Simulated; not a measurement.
# Pr4Sn2Zn10, PBE: a self-consistent calculation at fixed positions

Program: an electronic-structure code (development build), plane waves with its own PAW datasets. The cell is strained, with displaced atoms. It was generated, and needn't be a real material.

## Input

Lengths are in Å, energies in eV and positions fractional. Keys for the starting density, mixing and convergence are left out.

```yaml
crystal:
  lattice:
    - [4.418325, 0.006958, -0.003686]
    - [2.196287, -8.175924, 0.016825]
    - [0.007473, 0.020454, -8.93991]
  atoms:
    - { symbol: Pr, position: [0.825443, 0.394422, 0.753143] }
    - { symbol: Pr, position: [0.200709, 0.569268, 0.260201] }
    - { symbol: Pr, position: [0.992925, 0.979375, 0.975871] }
    - { symbol: Pr, position: [0.011514, 0.993844, 0.470003] }
    - { symbol: Sn, position: [0.433212, 0.12658, 0.766816] }
    - { symbol: Sn, position: [0.570178, 0.916186, 0.273782] }
    - { symbol: Zn, position: [0.21513, 0.625008, 0.902986] }
    - { symbol: Zn, position: [0.771194, 0.365823, 0.395564] }
    - { symbol: Zn, position: [0.814369, 0.358022, 0.106852] }
    - { symbol: Zn, position: [0.214945, 0.627314, 0.607948] }
    - { symbol: Zn, position: [0.276896, 0.317662, 0.979677] }
    - { symbol: Zn, position: [0.665967, 0.682556, 0.471817] }
    - { symbol: Zn, position: [0.626756, 0.690488, 0.041595] }
    - { symbol: Zn, position: [0.311252, 0.328145, 0.520673] }
    - { symbol: Zn, position: [0.607225, 0.77734, 0.738576] }
    - { symbol: Zn, position: [0.41054, 0.205262, 0.247875] }
kpoints:
  mp_grid: { grid: [4, 3, 2], shift: [0.0, 0.0, 0.5] }
magnetization:
  spin_polarized: false
scf:
  occupations: { method: fermi_dirac }
  lower_state_search: "off"
hamiltonian:
  pseudopotentials: { kind: paw }
  xc: pbe
basis:
  ecutwfc: 420
```

## Result

- Free energy: -72979.4797 eV per cell, -4561.2175 eV per atom (its zero depends on the PAW datasets)
- Energy extrapolated to zero smearing: -72978.5751 eV per cell
- Valence electrons: 200
- k-points at the start of the run: 12
- Spin: not polarised

Electrons near each atom are the smooth valence density's integral over a sphere (radii in Å: Pr 1.40, Sn 1.40, Zn 1.40). The spheres may overlap, only waves up to 11 Å⁻¹ are summed, and the values aren't ionic charges.

| Atom | Electrons |
|---|---|
| Pr 1 | 10.50 |
| Pr 2 | 10.50 |
| Pr 3 | 10.39 |
| Pr 4 | 10.46 |
| Sn 5 | 12.49 |
| Sn 6 | 12.60 |
| Zn 7 | 11.40 |
| Zn 8 | 11.48 |
| Zn 9 | 11.43 |
| Zn 10 | 11.42 |
| Zn 11 | 11.64 |
| Zn 12 | 11.50 |
| Zn 13 | 11.32 |
| Zn 14 | 11.51 |
| Zn 15 | 11.23 |
| Zn 16 | 11.49 |

Long-wave Fourier components of the smooth valence density, as its integral over the cell times exp(-iG·r), in electrons:

| h k l | d, Å | Re | Im |
|---|---|---|---|
| 0 0 1 | 8.940 | -1.52 | -2.76 |
| 0 1 0 | 8.179 | -20.9 | -3.33 |
| 0 1 -1 | 6.048 | 9.43 | -0.30 |
| 0 1 1 | 6.021 | -7.74 | -4.61 |
| 0 0 2 | 4.470 | 6.36 | 8.88 |
| 1 0 0 | 4.269 | -20.1 | -3.39 |
| 1 1 0 | 4.262 | -18.5 | 0.64 |
| 0 2 0 | 4.090 | -18.9 | 2.30 |
| 0 1 -2 | 3.930 | -15.8 | -3.71 |
| 0 1 2 | 3.915 | -11.9 | 12.5 |
| 1 0 1 | 3.856 | 14.2 | -0.51 |
| 1 0 -1 | 3.848 | -8.08 | -5.87 |
| 1 1 1 | 3.848 | -2.30 | -0.68 |
| 1 1 -1 | 3.847 | 1.14 | -1.83 |

This state isn't known to be the ground state.
